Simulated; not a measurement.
# PbRhMn3, PBE: a self-consistent calculation at fixed positions

Program: an electronic-structure code (development build), plane waves with its own PAW datasets. The cell is a known structure type with other elements put in, at an estimated volume. It was generated, and needn't be a real material.

## Input

Lengths are in Å, energies in eV and positions fractional. Keys for the starting density, mixing and convergence are left out.

```yaml
crystal:
  lattice:
    - [4.439836, 0.0, 0.0]
    - [0.0, 4.439836, 0.0]
    - [0.0, 0.0, 4.439836]
  atoms:
    - { symbol: Pb, position: [0.0, 0.0, 0.0] }
    - { symbol: Rh, position: [0.5, 0.5, 0.5] }
    - { symbol: Mn, position: [0.0, 0.5, 0.5] }
    - { symbol: Mn, position: [0.5, 0.0, 0.5] }
    - { symbol: Mn, position: [0.5, 0.5, 0.0] }
kpoints:
  mp_grid: { grid: [4, 4, 4], shift: [0.5, 0.5, 0.5] }
magnetization:
  spin_polarized: false
scf:
  occupations: { method: methfessel_paxton, width: 0.0214 }
  lower_state_search: "off"
hamiltonian:
  pseudopotentials: { kind: paw }
  xc: pbe
basis:
  ecutwfc: 420
```

## Result

- Free energy: -29998.1172 eV per cell, -5999.6234 eV per atom (its zero depends on the PAW datasets)
- Energy extrapolated to zero smearing: -29998.1175 eV per cell
- Valence electrons: 76
- k-points at the start of the run: 4
- Spin: not polarised

Electrons near each atom are the smooth valence density's integral over a sphere (radii in Å: Pb 1.40, Rh 1.40, Mn 1.40). The spheres may overlap, only waves up to 11 Å⁻¹ are summed, and the values aren't ionic charges.

| Atom | Electrons |
|---|---|
| Pb 1 | 11.99 |
| Rh 2 | 17.22 |
| Mn 3 | 14.72 |
| Mn 4 | 14.72 |
| Mn 5 | 14.72 |

Long-wave Fourier components of the smooth valence density, as its integral over the cell times exp(-iG·r), in electrons:

| h k l | d, Å | Re | Im |
|---|---|---|---|
| 0 0 1 | 4.440 | -15.8 | 0.00 |
| 0 1 0 | 4.440 | -15.8 | 0.00 |
| 1 0 0 | 4.440 | -15.8 | 0.00 |
| 0 1 1 | 3.139 | 8.20 | 0.00 |
| 0 1 -1 | 3.139 | 8.20 | 0.00 |
| 1 0 1 | 3.139 | 8.20 | 0.00 |
| 1 0 -1 | 3.139 | 8.20 | 0.00 |
| 1 1 0 | 3.139 | 8.20 | 0.00 |
| 1 -1 0 | 3.139 | 8.20 | 0.00 |
| 1 1 1 | 2.563 | 25.0 | 0.00 |
| 1 1 -1 | 2.563 | 25.0 | 0.00 |
| 1 -1 1 | 2.563 | 25.0 | 0.00 |
| 1 -1 -1 | 2.563 | 25.0 | 0.00 |
| 0 0 2 | 2.220 | 37.5 | 0.00 |

This state isn't known to be the ground state.
